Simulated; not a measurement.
# Al2SnCl6, r2SCAN with spin-orbit coupling: a self-consistent calculation at fixed positions

Program: an electronic-structure code (development build), plane waves with its own PAW datasets. The cell is a known structure type with other elements put in, at an estimated volume. It was generated, and needn't be a real material.

## Input

Lengths are in Å, energies in eV and positions fractional. Keys for the starting density, mixing and convergence are left out.

```yaml
crystal:
  lattice:
    - [0.0, 4.711039, 4.711039]
    - [4.711039, 0.0, 4.711039]
    - [4.711039, 4.711039, 0.0]
  atoms:
    - { symbol: Al, position: [0.25, 0.25, 0.25] }
    - { symbol: Al, position: [0.75, 0.75, 0.75] }
    - { symbol: Sn, position: [0.0, 0.0, 0.0] }
    - { symbol: Cl, position: [0.76, 0.24, 0.24] }
    - { symbol: Cl, position: [0.24, 0.76, 0.24] }
    - { symbol: Cl, position: [0.24, 0.76, 0.76] }
    - { symbol: Cl, position: [0.76, 0.24, 0.76] }
    - { symbol: Cl, position: [0.24, 0.24, 0.76] }
    - { symbol: Cl, position: [0.76, 0.76, 0.24] }
kpoints:
  mp_grid: { grid: [4, 4, 4], shift: [0.0, 0.0, 0.0] }
magnetization:
  noncollinear: true
  spin_orbit: true
scf:
  occupations: { method: gaussian, width: 0.0116 }
hamiltonian:
  pseudopotentials: { kind: paw_fr }
  xc: r2scan
basis:
  ecutwfc: 500
```

## Result

- Free energy: -13613.2464 eV per cell, -1512.5829 eV per atom (its zero depends on the PAW datasets)
- Energy extrapolated to zero smearing: -13613.2464 eV per cell
- Valence electrons: 62
- k-points at the start of the run: 8
- Spin: spinor wavefunctions, with every site's spin moment under 0.01 μB

Electrons near each atom are the smooth valence density's integral over a sphere (radii in Å: Al 1.40, Sn 1.40, Cl 1.28). The spheres may overlap, only waves up to 11 Å⁻¹ are summed, and the values aren't ionic charges.

| Atom | Electrons |
|---|---|
| Al 1 | 1.47 |
| Al 2 | 1.47 |
| Sn 3 | 12.99 |
| Cl 4 | 6.35 |
| Cl 5 | 6.35 |
| Cl 6 | 6.35 |
| Cl 7 | 6.35 |
| Cl 8 | 6.35 |
| Cl 9 | 6.35 |

Long-wave Fourier components of the smooth valence density, as its integral over the cell times exp(-iG·r), in electrons:

| h k l | d, Å | Re | Im |
|---|---|---|---|
| 0 0 1 | 5.440 | 13.5 | 0.00 |
| 0 1 0 | 5.440 | 13.5 | 0.00 |
| 1 0 0 | 5.440 | 13.5 | 0.00 |
| 1 1 1 | 5.440 | 13.5 | 0.00 |
| 0 1 1 | 4.711 | 18.7 | 0.00 |
| 1 0 1 | 4.711 | 18.7 | 0.00 |
| 1 1 0 | 4.711 | 18.7 | 0.00 |
| 0 1 -1 | 3.331 | 2.00 | 0.00 |
| 1 0 -1 | 3.331 | 2.00 | 0.00 |
| 1 1 2 | 3.331 | 2.00 | 0.00 |
| 1 2 1 | 3.331 | 2.00 | 0.00 |
| 1 -1 0 | 3.331 | 2.00 | 0.00 |
| 2 1 1 | 3.331 | 2.00 | 0.00 |
| 0 1 2 | 2.841 | 7.29 | 0.00 |

This state isn't known to be the ground state.
